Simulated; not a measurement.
# Na6Ir2P4, r2SCAN: a self-consistent calculation at fixed positions

Program: an electronic-structure code (development build), plane waves with its own PAW datasets. The cell is a known structure type with other elements put in, at an estimated volume. It was generated, and needn't be a real material.

## Input

Lengths are in Å, energies in eV and positions fractional. Keys for the starting density, mixing and convergence are left out.

```yaml
crystal:
  lattice:
    - [0.0, 0.0, 6.131187]
    - [6.833393, 0.0, 0.0]
    - [3.416696, 6.655823, -3.065593]
  atoms:
    - { symbol: Na, position: [0.25, 0.5, 0.0] }
    - { symbol: Na, position: [0.75, 0.5, 0.0] }
    - { symbol: Ir, position: [0.25, 0.0, 0.0] }
    - { symbol: Ir, position: [0.75, 0.0, 0.0] }
    - { symbol: P, position: [0.10055, 0.09575, 0.2011] }
    - { symbol: P, position: [0.89945, 0.90425, 0.7989] }
    - { symbol: P, position: [0.39945, 0.29685, 0.7989] }
    - { symbol: P, position: [0.60055, 0.70315, 0.2011] }
    - { symbol: Na, position: [0.30794, 0.00409, 0.61588] }
    - { symbol: Na, position: [0.69206, 0.99591, 0.38412] }
    - { symbol: Na, position: [0.19206, 0.61997, 0.38412] }
    - { symbol: Na, position: [0.80794, 0.38003, 0.61588] }
kpoints:
  mp_grid: { grid: [3, 3, 3], shift: [0.0, 0.0, 0.0] }
magnetization:
  spin_polarized: false
scf:
  occupations: { method: tetrahedron }
  lower_state_search: "off"
hamiltonian:
  pseudopotentials: { kind: paw }
  xc: r2scan
basis:
  ecutwfc: 500
```

## Result

- Free energy: -35870.3705 eV per cell, -2989.1975 eV per atom (its zero depends on the PAW datasets)
- Valence electrons: 108
- k-points at the start of the run: 8
- Spin: not polarised

Electrons near each atom are the smooth valence density's integral over a sphere (radii in Å: Na 1.40, Ir 1.40, P 1.39). The spheres may overlap, only waves up to 11 Å⁻¹ are summed, and the values aren't ionic charges.

| Atom | Electrons |
|---|---|
| Na 1 | 8.32 |
| Na 2 | 8.32 |
| Ir 3 | 15.96 |
| Ir 4 | 15.96 |
| P 5 | 4.55 |
| P 6 | 4.55 |
| P 7 | 4.55 |
| P 8 | 4.55 |
| Na 9 | 8.24 |
| Na 10 | 8.24 |
| Na 11 | 8.24 |
| Na 12 | 8.24 |

Long-wave Fourier components of the smooth valence density, as its integral over the cell times exp(-iG·r), in electrons:

| h k l | d, Å | Re | Im |
|---|---|---|---|
| 0 0 1 | 6.656 | 27.3 | 0.00 |
| 0 1 0 | 6.079 | 22.0 | 0.00 |
| 0 1 1 | 6.079 | 22.0 | 0.00 |
| 1 -1 0 | 3.764 | -7.92 | 0.00 |
| 1 1 1 | 3.764 | 7.92 | 0.00 |
| 1 1 -1 | 3.764 | -7.92 | 0.00 |
| 1 -1 -2 | 3.764 | 7.92 | 0.00 |
| 0 1 -1 | 3.721 | -2.06 | 0.00 |
| 0 1 2 | 3.721 | -2.06 | 0.00 |
| 0 2 1 | 3.417 | 8.98 | 0.00 |
| 0 0 2 | 3.328 | 31.5 | 0.00 |
| 2 0 -1 | 3.066 | 0.46 | 0.00 |
| 0 2 0 | 3.040 | 45.7 | 0.00 |
| 0 2 2 | 3.040 | 45.7 | 0.00 |

This state isn't known to be the ground state.
